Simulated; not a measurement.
# Sr4Si4N8, r2SCAN: a self-consistent calculation at fixed positions

Program: an electronic-structure code (development build), plane waves with its own PAW datasets. The cell is a known structure type with other elements put in, at an estimated volume. It was generated, and needn't be a real material.

## Input

Lengths are in Å, energies in eV and positions fractional. Keys for the starting density, mixing and convergence are left out.

```yaml
crystal:
  lattice:
    - [5.508634, 0.0, 0.0]
    - [2.754317, -5.582989, 0.0]
    - [0.0, 0.0, -7.455222]
  atoms:
    - { symbol: Sr, position: [0.33556, 0.32888, 0.93477] }
    - { symbol: Sr, position: [0.16444, 0.67112, 0.43477] }
    - { symbol: Sr, position: [0.66444, 0.67112, 0.06523] }
    - { symbol: Sr, position: [0.83556, 0.32888, 0.56523] }
    - { symbol: Si, position: [0.04941, 0.90118, 0.85955] }
    - { symbol: Si, position: [0.45059, 0.09882, 0.35955] }
    - { symbol: Si, position: [0.95059, 0.09882, 0.14045] }
    - { symbol: Si, position: [0.54941, 0.90118, 0.64045] }
    - { symbol: "N", position: [0.3981, 0.2038, 0.5808] }
    - { symbol: "N", position: [0.1019, 0.7962, 0.0808] }
    - { symbol: "N", position: [0.6019, 0.7962, 0.4192] }
    - { symbol: "N", position: [0.8981, 0.2038, 0.9192] }
    - { symbol: "N", position: [0.34777, 0.80446, 0.75] }
    - { symbol: "N", position: [0.15223, 0.19554, 0.25] }
    - { symbol: "N", position: [0.65223, 0.19554, 0.25] }
    - { symbol: "N", position: [0.84777, 0.80446, 0.75] }
kpoints:
  mp_grid: { grid: [4, 3, 3], shift: [0.5, 0.0, 0.5] }
magnetization:
  spin_polarized: false
scf:
  occupations: { method: fermi_dirac }
  lower_state_search: "off"
hamiltonian:
  pseudopotentials: { kind: paw }
  xc: r2scan
basis:
  ecutwfc: 500
```

## Result

- Free energy: -19877.0786 eV per cell, -1242.3174 eV per atom (its zero depends on the PAW datasets)
- Energy extrapolated to zero smearing: -19877.0786 eV per cell
- Valence electrons: 96
- k-points at the start of the run: 12
- Spin: not polarised

Electrons near each atom are the smooth valence density's integral over a sphere (radii in Å: Sr 1.40, Si 1.40, N 1.02). The spheres may overlap, only waves up to 11 Å⁻¹ are summed, and the values aren't ionic charges.

| Atom | Electrons |
|---|---|
| Sr 1 | 8.02 |
| Sr 2 | 8.02 |
| Sr 3 | 8.02 |
| Sr 4 | 8.02 |
| Si 5 | 6.11 |
| Si 6 | 6.11 |
| Si 7 | 6.11 |
| Si 8 | 6.11 |
| N 9 | 5.17 |
| N 10 | 5.17 |
| N 11 | 5.17 |
| N 12 | 5.17 |
| N 13 | 5.22 |
| N 14 | 5.22 |
| N 15 | 5.22 |
| N 16 | 5.22 |

Long-wave Fourier components of the smooth valence density, as the integral over the cell of the density times exp(-iG·r), in electrons:

| h k l | d, Å | Re | Im |
|---|---|---|---|
| 0 1 0 | 5.583 | 5.72 | 0.00 |
| 0 1 1 | 4.469 | -2.83 | 0.00 |
| 0 1 -1 | 4.469 | 2.83 | 0.00 |
| 1 0 1 | 4.118 | 4.94 | 0.00 |
| 1 0 -1 | 4.118 | 4.94 | 0.00 |
| 1 1 1 | 4.118 | 4.94 | 0.00 |
| 1 1 -1 | 4.118 | 4.94 | 0.00 |
| 0 0 2 | 3.728 | 6.61 | 0.00 |
| 0 1 2 | 3.100 | -9.63 | 0.00 |
| 0 1 -2 | 3.100 | -9.63 | 0.00 |
| 1 0 2 | 2.976 | 5.15 | 0.00 |
| 1 0 -2 | 2.976 | -5.15 | 0.00 |
| 1 1 2 | 2.976 | -5.15 | 0.00 |
| 1 1 -2 | 2.976 | 5.15 | 0.00 |

This state isn't known to be the ground state.
